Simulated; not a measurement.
# Ba2Zn2P2F2, PBE: a self-consistent calculation at fixed positions

Program: an electronic-structure code (development build), plane waves with its own PAW datasets. The cell is strained, with displaced atoms. It was generated, and needn't be a real material.

## Input

Lengths are in Å, energies in eV and positions fractional. Keys for the starting density, mixing and convergence are left out.

```yaml
crystal:
  lattice:
    - [3.935852, -0.158855, -0.034939]
    - [-0.158855, 4.120449, -0.005893]
    - [-0.079501, -0.013408, 9.567596]
  atoms:
    - { symbol: Ba, position: [0.232567, 0.243093, 0.319218] }
    - { symbol: Ba, position: [0.754302, 0.743474, 0.671714] }
    - { symbol: Zn, position: [0.2541, 0.757151, 0.001645] }
    - { symbol: Zn, position: [0.760039, 0.261192, 0.999747] }
    - { symbol: P, position: [0.768558, 0.751254, 0.148683] }
    - { symbol: P, position: [0.25469, 0.246405, 0.845889] }
    - { symbol: F, position: [0.239854, 0.755504, 0.501331] }
    - { symbol: F, position: [0.736965, 0.249102, 0.492943] }
kpoints:
  mp_grid: { grid: [5, 5, 2], shift: [0.5, 0.5, 0.5] }
magnetization:
  spin_polarized: false
scf:
  occupations: { method: gaussian, width: 0.0116 }
  lower_state_search: "off"
hamiltonian:
  pseudopotentials: { kind: paw }
  xc: pbe
basis:
  ecutwfc: 420
```

## Result

- Free energy: -21674.5141 eV per cell, -2709.3143 eV per atom (its zero depends on the PAW datasets)
- Energy extrapolated to zero smearing: -21674.5141 eV per cell
- Valence electrons: 68
- k-points at the start of the run: 25
- Spin: not polarised

Electrons near each atom are the smooth valence density's integral over a sphere (radii in Å: Ba 1.40, Zn 1.40, P 1.39, F 0.96). The spheres may overlap, only waves up to 11 Å⁻¹ are summed, and the values aren't ionic charges.

| Atom | Electrons |
|---|---|
| Ba 1 | 7.42 |
| Ba 2 | 7.42 |
| Zn 3 | 11.43 |
| Zn 4 | 11.42 |
| P 5 | 4.66 |
| P 6 | 4.61 |
| F 7 | 6.71 |
| F 8 | 6.71 |

Long-wave Fourier components of the smooth valence density, as its integral over the cell times exp(-iG·r), in electrons:

| h k l | d, Å | Re | Im |
|---|---|---|---|
| 0 0 1 | 9.566 | 6.66 | -0.47 |
| 0 0 2 | 4.783 | 23.5 | -0.21 |
| 0 1 0 | 4.111 | 0.11 | 0.01 |
| 1 0 0 | 3.926 | 1.21 | -0.01 |
| 0 1 -1 | 3.782 | 4.03 | 0.17 |
| 0 1 1 | 3.772 | -4.87 | -0.50 |
| 1 0 -1 | 3.655 | 4.21 | 0.46 |
| 1 0 1 | 3.610 | -3.50 | -0.82 |
| 0 0 3 | 3.189 | 9.45 | -0.40 |
| 0 1 -2 | 3.124 | -10.5 | 0.23 |
| 0 1 2 | 3.112 | 10.4 | 0.74 |
| 1 0 -2 | 3.061 | -8.62 | 0.48 |
| 1 0 2 | 3.009 | 8.03 | 0.29 |
| 1 -1 0 | 2.958 | -17.4 | -1.49 |

This state isn't known to be the ground state.
